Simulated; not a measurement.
# Sb4Nd2Au2, a composed functional: a self-consistent calculation at fixed positions

Program: an electronic-structure code (development build), plane waves with its own PAW datasets. The cell is a known structure type with other elements put in, then strained and with its atoms displaced. It was generated, and needn't be a real material.

## Input

Lengths are in Å, energies in eV and positions fractional. Keys for the starting density, mixing and convergence are left out.

```yaml
crystal:
  lattice:
    - [4.656207, -0.01998, 0.116004]
    - [-0.01998, 4.445017, 0.088796]
    - [0.248519, 0.19023, 9.69219]
  atoms:
    - { symbol: Sb, position: [0.209629, 0.316522, 0.81297] }
    - { symbol: Sb, position: [0.817482, 0.765394, 0.16097] }
    - { symbol: Nd, position: [0.683918, 0.715343, 0.777231] }
    - { symbol: Nd, position: [0.229406, 0.269672, 0.23592] }
    - { symbol: Sb, position: [0.76864, 0.271272, 0.503094] }
    - { symbol: Sb, position: [0.232531, 0.782794, 0.520339] }
    - { symbol: Au, position: [0.730424, 0.289697, 0.971033] }
    - { symbol: Au, position: [0.237347, 0.777165, 0.987813] }
kpoints:
  mp_grid: { grid: [4, 4, 2], shift: [0.5, 0.0, 0.0] }
magnetization:
  spin_polarized: false
scf:
  occupations: { method: fermi_dirac }
  lower_state_search: "off"
hamiltonian:
  pseudopotentials: { kind: paw }
  xc:
    exchange: { pbe: { weight: 1.0, kappa: 0.888, mu: 0.1452 } }
    correlation: { pbe: { weight: 1.0, beta: 0.0602 } }
basis:
  ecutwfc: 420
```

## Result

- Free energy: -66262.3495 eV per cell, -8282.7937 eV per atom (its zero depends on the PAW datasets)
- Energy extrapolated to zero smearing: -66261.7659 eV per cell
- Valence electrons: 126
- k-points at the start of the run: 16
- Spin: not polarised

Electrons near each atom are the smooth valence density's integral over a sphere (radii in Å: Sb 1.40, Nd 1.40, Au 1.40). The spheres may overlap, only waves up to 11 Å⁻¹ are summed, and the values aren't ionic charges.

| Atom | Electrons |
|---|---|
| Sb 1 | 13.28 |
| Sb 2 | 13.26 |
| Nd 3 | 11.73 |
| Nd 4 | 11.52 |
| Sb 5 | 13.01 |
| Sb 6 | 13.01 |
| Au 7 | 18.02 |
| Au 8 | 18.06 |

Long-wave Fourier components of the smooth valence density, as its integral over the cell times exp(-iG·r), in electrons:

| h k l | d, Å | Re | Im |
|---|---|---|---|
| 0 0 1 | 9.677 | 23.9 | 7.65 |
| 0 0 2 | 4.839 | 20.4 | 3.86 |
| 1 0 0 | 4.652 | 7.03 | -1.41 |
| 0 1 0 | 4.442 | -7.17 | 0.97 |
| 1 0 1 | 4.278 | 0.78 | -4.83 |
| 1 0 -1 | 4.112 | -1.23 | 7.66 |
| 0 1 1 | 4.100 | -2.05 | -2.78 |
| 0 1 -1 | 3.977 | -4.90 | 9.24 |
| 1 0 2 | 3.442 | 6.54 | -0.70 |
| 0 1 2 | 3.339 | 20.2 | -2.41 |
| 1 0 -2 | 3.271 | -6.14 | 6.70 |
| 1 -1 0 | 3.229 | -11.9 | -4.69 |
| 0 0 3 | 3.226 | -18.8 | 9.46 |
| 0 1 -2 | 3.209 | -10.8 | 7.89 |

This state isn't known to be the ground state.
